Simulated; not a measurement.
# Ga2Ru2, r2SCAN: a self-consistent calculation at fixed positions

Program: an electronic-structure code (development build), plane waves with its own PAW datasets. The cell is strained, with displaced atoms. It was generated, and needn't be a real material.

## Input

Lengths are in Å, energies in eV and positions fractional. Keys for the starting density, mixing and convergence are left out.

```yaml
crystal:
  lattice:
    - [2.983897, -0.018739, -2.94298]
    - [-0.012351, 2.926336, 0.006389]
    - [3.017386, -0.005962, 2.976469]
  atoms:
    - { symbol: Ga, position: [0.976127, 0.006148, 0.99545] }
    - { symbol: Ga, position: [0.529508, 0.92167, 0.467767] }
    - { symbol: Ru, position: [0.01016, 0.58683, 0.483766] }
    - { symbol: Ru, position: [0.47043, 0.534117, 0.05636] }
kpoints:
  mp_grid: { grid: [4, 6, 4], shift: [0.0, 0.0, 0.0] }
magnetization:
  spin_polarized: false
scf:
  occupations: { method: fermi_dirac }
  lower_state_search: "off"
hamiltonian:
  pseudopotentials: { kind: paw }
  xc: r2scan
basis:
  ecutwfc: 500
```

## Result

- Free energy: -19361.0849 eV per cell, -4840.2712 eV per atom (its zero depends on the PAW datasets)
- Energy extrapolated to zero smearing: -19361.0291 eV per cell
- Valence electrons: 58
- k-points at the start of the run: 52
- Spin: not polarised

Electrons near each atom are the smooth valence density's integral over a sphere (radii in Å: Ga 1.40, Ru 1.40). The spheres may overlap, only waves up to 11 Å⁻¹ are summed, and the values aren't ionic charges.

| Atom | Electrons |
|---|---|
| Ga 1 | 12.68 |
| Ga 2 | 13.24 |
| Ru 3 | 15.58 |
| Ru 4 | 15.73 |

Long-wave Fourier components of the smooth valence density, as the integral over the cell of the density times exp(-iG·r), in electrons:

| h k l | d, Å | Re | Im |
|---|---|---|---|
| 0 0 1 | 4.238 | -0.49 | -7.41 |
| 1 0 0 | 4.191 | 0.25 | 0.48 |
| 1 0 1 | 3.000 | -1.26 | 3.07 |
| 1 0 -1 | 2.960 | -0.40 | -5.74 |
| 0 1 0 | 2.926 | -0.48 | 11.0 |
| 0 1 -1 | 2.411 | -1.19 | -8.54 |
| 1 -1 0 | 2.409 | 1.93 | 5.93 |
| 0 1 1 | 2.405 | 2.34 | -4.34 |
| 1 1 0 | 2.389 | 1.69 | 2.57 |
| 0 0 2 | 2.119 | 24.9 | 0.45 |
| 1 -1 1 | 2.104 | 24.9 | 1.98 |
| 2 0 0 | 2.095 | 25.5 | 1.00 |
| 1 1 1 | 2.086 | 24.4 | -0.79 |
| 1 -1 -1 | 2.086 | 21.8 | 2.12 |

This state isn't known to be the ground state.
